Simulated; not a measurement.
# Pb2Tl4Zr2S8, PBE: a self-consistent calculation at fixed positions

Program: an electronic-structure code (development build), plane waves with its own PAW datasets. The cell is a crystal's, with a point defect. It was generated, and needn't be a real material.

## Input

Lengths are in Å, energies in eV and positions fractional. Keys for the starting density, mixing and convergence are left out.

```yaml
crystal:
  lattice:
    - [0.065355, 8.233208, -0.029659]
    - [7.868127, -4.05512, -0.00707]
    - [2.275977, 0.040607, -6.411265]
  atoms:
    - { symbol: Pb, position: [0.624324, 0.014261, 0.736158] }
    - { symbol: Pb, position: [0.365796, 0.994409, 0.239823] }
    - { symbol: Tl, position: [0.618721, 0.493752, 0.749584] }
    - { symbol: Tl, position: [0.12977, 0.490649, 0.728495] }
    - { symbol: Tl, position: [0.371369, 0.503922, 0.233581] }
    - { symbol: Tl, position: [0.862024, 0.495725, 0.274211] }
    - { symbol: Zr, position: [0.125354, 0.996731, 0.756179] }
    - { symbol: S, position: [0.862974, 0.980394, 0.258161] }
    - { symbol: S, position: [0.214488, 0.203443, 0.992041] }
    - { symbol: S, position: [0.001834, 0.789552, 0.51583] }
    - { symbol: S, position: [0.796083, 0.809756, 0.991813] }
    - { symbol: S, position: [0.989657, 0.202342, 0.490283] }
    - { symbol: S, position: [0.459109, 0.216853, 0.546155] }
    - { symbol: S, position: [0.225196, 0.775417, 0.960142] }
    - { symbol: Zr, position: [0.560615, 0.77655, 0.460213] }
    - { symbol: S, position: [0.770261, 0.215226, 0.031412] }
kpoints:
  mp_grid: { grid: [3, 3, 3], shift: [0.0, 0.0, 0.5] }
magnetization:
  spin_polarized: false
scf:
  occupations: { method: fermi_dirac }
  lower_state_search: "off"
hamiltonian:
  pseudopotentials: { kind: paw }
  xc: pbe
basis:
  ecutwfc: 420
```

## Result

- Free energy: -85178.2121 eV per cell, -5323.6383 eV per atom (its zero depends on the PAW datasets)
- Energy extrapolated to zero smearing: -85178.0571 eV per cell
- Valence electrons: 152
- k-points at the start of the run: 14
- Spin: not polarised

Electrons near each atom are the smooth valence density's integral over a sphere (radii in Å: Pb 1.40, Tl 1.40, Zr 1.40, S 1.32). The spheres may overlap, only waves up to 11 Å⁻¹ are summed, and the values aren't ionic charges.

| Atom | Electrons |
|---|---|
| Pb 1 | 11.91 |
| Pb 2 | 11.88 |
| Tl 3 | 11.21 |
| Tl 4 | 11.16 |
| Tl 5 | 11.17 |
| Tl 6 | 11.16 |
| Zr 7 | 9.87 |
| S 8 | 5.18 |
| S 9 | 5.21 |
| S 10 | 5.19 |
| S 11 | 5.20 |
| S 12 | 5.18 |
| S 13 | 5.28 |
| S 14 | 5.28 |
| Zr 15 | 10.03 |
| S 16 | 5.07 |

Long-wave Fourier components of the smooth valence density, as its integral over the cell times exp(-iG·r), in electrons:

| h k l | d, Å | Re | Im |
|---|---|---|---|
| 0 1 0 | 7.438 | 5.42 | 4.04 |
| 1 0 0 | 7.241 | -7.21 | -1.30 |
| 1 -1 0 | 7.165 | -0.67 | 0.65 |
| 0 0 1 | 6.405 | -6.80 | 5.00 |
| 0 1 1 | 5.944 | 5.35 | 0.27 |
| 1 0 1 | 5.263 | 2.59 | -1.03 |
| 1 -1 -1 | 5.195 | 0.32 | -7.21 |
| 1 -1 1 | 4.443 | -1.57 | -1.91 |
| 1 0 -1 | 4.437 | 6.09 | -8.30 |
| 1 1 0 | 4.271 | -5.87 | -4.91 |
| 1 -2 0 | 4.224 | -2.88 | -6.20 |
| 0 1 -1 | 4.203 | -1.69 | -7.82 |
| 1 1 1 | 4.163 | -3.25 | 6.75 |
| 2 -1 0 | 4.116 | -3.88 | -6.66 |

This state isn't known to be the ground state.
